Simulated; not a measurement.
# Ga2Ge2Li2, PBE: a self-consistent calculation at fixed positions

Program: an electronic-structure code (development build), plane waves with its own PAW datasets. The cell is strained, with displaced atoms. It was generated, and needn't be a real material.

## Input

Lengths are in Å, energies in eV and positions fractional. Keys for the starting density, mixing and convergence are left out.

```yaml
crystal:
  lattice:
    - [4.170301, -0.012848, -0.020579]
    - [-2.096277, 3.633995, -0.024453]
    - [-0.033434, -0.065176, 6.820854]
  atoms:
    - { symbol: Ga, position: [0.331635, 0.646914, 0.059572] }
    - { symbol: Ga, position: [0.684321, 0.37706, 0.577748] }
    - { symbol: Ge, position: [0.345668, 0.673325, 0.444491] }
    - { symbol: Ge, position: [0.69337, 0.349061, 0.939471] }
    - { symbol: Li, position: [0.979269, 0.987587, 0.252156] }
    - { symbol: Li, position: [0.00342, 0.017548, 0.756042] }
kpoints:
  mp_grid: { grid: [5, 5, 3], shift: [0.0, 0.0, 0.5] }
magnetization:
  spin_polarized: false
scf:
  occupations: { method: fermi_dirac }
  lower_state_search: "off"
hamiltonian:
  pseudopotentials: { kind: paw }
  xc: pbe
basis:
  ecutwfc: 420
```

## Result

- Free energy: -16566.7065 eV per cell, -2761.1177 eV per atom (its zero depends on the PAW datasets)
- Energy extrapolated to zero smearing: -16566.6928 eV per cell
- Valence electrons: 60
- k-points at the start of the run: 38
- Spin: not polarised

Electrons near each atom are the smooth valence density's integral over a sphere (radii in Å: Ga 1.40, Ge 1.40, Li 1.40). The spheres may overlap, only waves up to 11 Å⁻¹ are summed, and the values aren't ionic charges.

| Atom | Electrons |
|---|---|
| Ga 1 | 12.19 |
| Ga 2 | 12.22 |
| Ge 3 | 13.08 |
| Ge 4 | 13.16 |
| Li 5 | 2.69 |
| Li 6 | 2.76 |

Long-wave Fourier components of the smooth valence density, as the integral over the cell of the density times exp(-iG·r), in electrons:

| h k l | d, Å | Re | Im |
|---|---|---|---|
| 0 0 1 | 6.820 | 0.47 | 1.61 |
| 0 1 0 | 3.627 | -20.3 | 1.72 |
| 1 -1 0 | 3.625 | -14.5 | 0.68 |
| 1 0 0 | 3.606 | -14.7 | 1.90 |
| 0 0 2 | 3.410 | 24.1 | -0.58 |
| 0 1 -1 | 3.228 | -12.7 | -1.54 |
| 1 0 -1 | 3.212 | 14.3 | 0.73 |
| 1 -1 1 | 3.202 | 12.1 | -0.96 |
| 1 -1 -1 | 3.200 | -14.7 | 0.37 |
| 0 1 1 | 3.177 | 11.9 | -4.86 |
| 1 0 1 | 3.164 | -11.8 | 1.89 |
| 0 1 -2 | 2.509 | -16.5 | 0.08 |
| 1 0 -2 | 2.500 | -14.2 | -1.21 |
| 1 -1 2 | 2.485 | -15.0 | 0.46 |

This state isn't known to be the ground state.
